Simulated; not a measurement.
# SbAg2, r2SCAN: a self-consistent calculation at fixed positions

Program: an electronic-structure code (development build), plane waves with its own PAW datasets. The cell is a known structure type with other elements put in, then strained and with its atoms displaced. It was generated, and needn't be a real material.

## Input

Lengths are in Å, energies in eV and positions fractional. Keys for the starting density, mixing and convergence are left out.

```yaml
crystal:
  lattice:
    - [-0.026862, 3.142831, 3.182179]
    - [3.176171, 0.034087, 3.12123]
    - [3.14697, 3.052681, 0.063288]
  atoms:
    - { symbol: Sb, position: [0.993864, 0.984458, 0.014483] }
    - { symbol: Ag, position: [0.511619, 0.476957, 0.506471] }
    - { symbol: Ag, position: [0.278304, 0.226936, 0.238243] }
kpoints:
  mp_grid: { grid: [5, 5, 5], shift: [0.0, 0.0, 0.0] }
magnetization:
  spin_polarized: false
scf:
  occupations: { method: tetrahedron }
  lower_state_search: "off"
hamiltonian:
  pseudopotentials: { kind: paw }
  xc: r2scan
basis:
  ecutwfc: 500
```

## Result

- Free energy: -21706.4348 eV per cell, -7235.4783 eV per atom (its zero depends on the PAW datasets)
- Valence electrons: 53
- k-points at the start of the run: 63
- Spin: not polarised

Electrons near each atom are the smooth valence density's integral over a sphere (radii in Å: Sb 1.40, Ag 1.40). The spheres may overlap, only waves up to 11 Å⁻¹ are summed, and the values aren't ionic charges.

| Atom | Electrons |
|---|---|
| Sb 1 | 13.18 |
| Ag 2 | 18.15 |
| Ag 3 | 18.40 |

Long-wave Fourier components of the smooth valence density, as its integral over the cell times exp(-iG·r), in electrons:

| h k l | d, Å | Re | Im |
|---|---|---|---|
| 1 0 0 | 3.677 | -6.55 | -12.6 |
| 1 1 1 | 3.635 | -4.61 | 14.2 |
| 0 1 0 | 3.580 | -1.88 | -15.0 |
| 0 0 1 | 3.536 | -2.99 | -14.3 |
| 0 1 1 | 3.175 | 9.53 | -1.43 |
| 1 1 0 | 3.118 | 9.05 | 2.60 |
| 1 0 1 | 3.079 | 9.04 | -0.60 |
| 2 1 1 | 2.236 | 25.7 | -1.17 |
| 1 -1 0 | 2.230 | 25.1 | -5.50 |
| 1 2 1 | 2.226 | 25.4 | 4.38 |
| 1 0 -1 | 2.223 | 25.3 | -1.83 |
| 1 1 2 | 2.191 | 25.2 | 0.68 |
| 0 1 -1 | 2.148 | 24.4 | 3.54 |
| 1 -1 -1 | 1.922 | 0.78 | 8.80 |

This state isn't known to be the ground state.
